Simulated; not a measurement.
# O4Zr2, a composed functional: a self-consistent calculation at fixed positions

Program: an electronic-structure code (development build), plane waves with its own PAW datasets. The cell is strained, with displaced atoms. It was generated, and needn't be a real material.

## Input

Lengths are in Å, energies in eV and positions fractional. Keys for the starting density, mixing and convergence are left out.

```yaml
crystal:
  lattice:
    - [3.61190486, 0.00150868, -0.02737199]
    - [0.00150868, 3.63921446, 0.01679316]
    - [-0.03949091, 0.02422832, 5.28217238]
  atoms:
    - { symbol: O, position: [0.00559845, 0.5083495, 0.04829978] }
    - { symbol: O, position: [0.98289323, 0.5083496, 0.54331656] }
    - { symbol: O, position: [0.50907588, 0.00498293, 0.4512284] }
    - { symbol: O, position: [0.51036711, 0.01119635, 0.94006921] }
    - { symbol: Zr, position: [0.0097791, 0.9935784, 0.99554963] }
    - { symbol: Zr, position: [0.50345666, 0.51188204, 0.49548943] }
kpoints:
  mp_grid: { grid: [5, 5, 4], shift: [0.0, 0.5, 0.5] }
magnetization:
  spin_polarized: false
scf:
  occupations: { method: fermi_dirac }
  lower_state_search: "off"
hamiltonian:
  pseudopotentials: { kind: paw }
  xc: { exchange: pbe, correlation: lyp }
total_charge: 1
basis:
  ecutwfc: 420
```

## Result

- Free energy: -10650.2916 eV per cell, -1775.0486 eV per atom (its zero depends on the PAW datasets)
- Energy extrapolated to zero smearing: -10650.2048 eV per cell
- Valence electrons: 47
- k-points at the start of the run: 50
- Spin: not polarised

Electrons near each atom are the smooth valence density's integral over a sphere (radii in Å: O 0.95, Zr 1.40). The spheres may overlap, only waves up to 11 Å⁻¹ are summed, and the values aren't ionic charges.

| Atom | Electrons |
|---|---|
| O 1 | 5.89 |
| O 2 | 5.92 |
| O 3 | 5.88 |
| O 4 | 5.90 |
| Zr 5 | 11.54 |
| Zr 6 | 11.62 |

Long-wave Fourier components of the smooth valence density, as its integral over the cell times exp(-iG·r), in electrons:

| h k l | d, Å | Re | Im |
|---|---|---|---|
| 0 0 1 | 5.282 | -0.17 | 0.20 |
| 0 1 0 | 3.639 | 0.01 | 0.83 |
| 1 0 0 | 3.612 | -0.02 | 0.70 |
| 0 1 1 | 3.010 | 11.8 | 0.41 |
| 1 0 -1 | 3.002 | 12.1 | -0.97 |
| 0 1 -1 | 2.984 | 11.5 | -1.12 |
| 1 0 1 | 2.961 | 11.5 | -1.19 |
| 0 0 2 | 2.641 | 24.0 | 1.31 |
| 1 1 0 | 2.565 | -6.52 | 0.47 |
| 1 -1 0 | 2.562 | -6.55 | -0.88 |
| 1 -1 -1 | 2.321 | -0.14 | -0.14 |
| 1 1 -1 | 2.311 | 0.09 | 1.10 |
| 1 1 1 | 2.303 | 0.23 | 0.84 |
| 1 -1 1 | 2.290 | 0.25 | -0.36 |

This state isn't known to be the ground state.
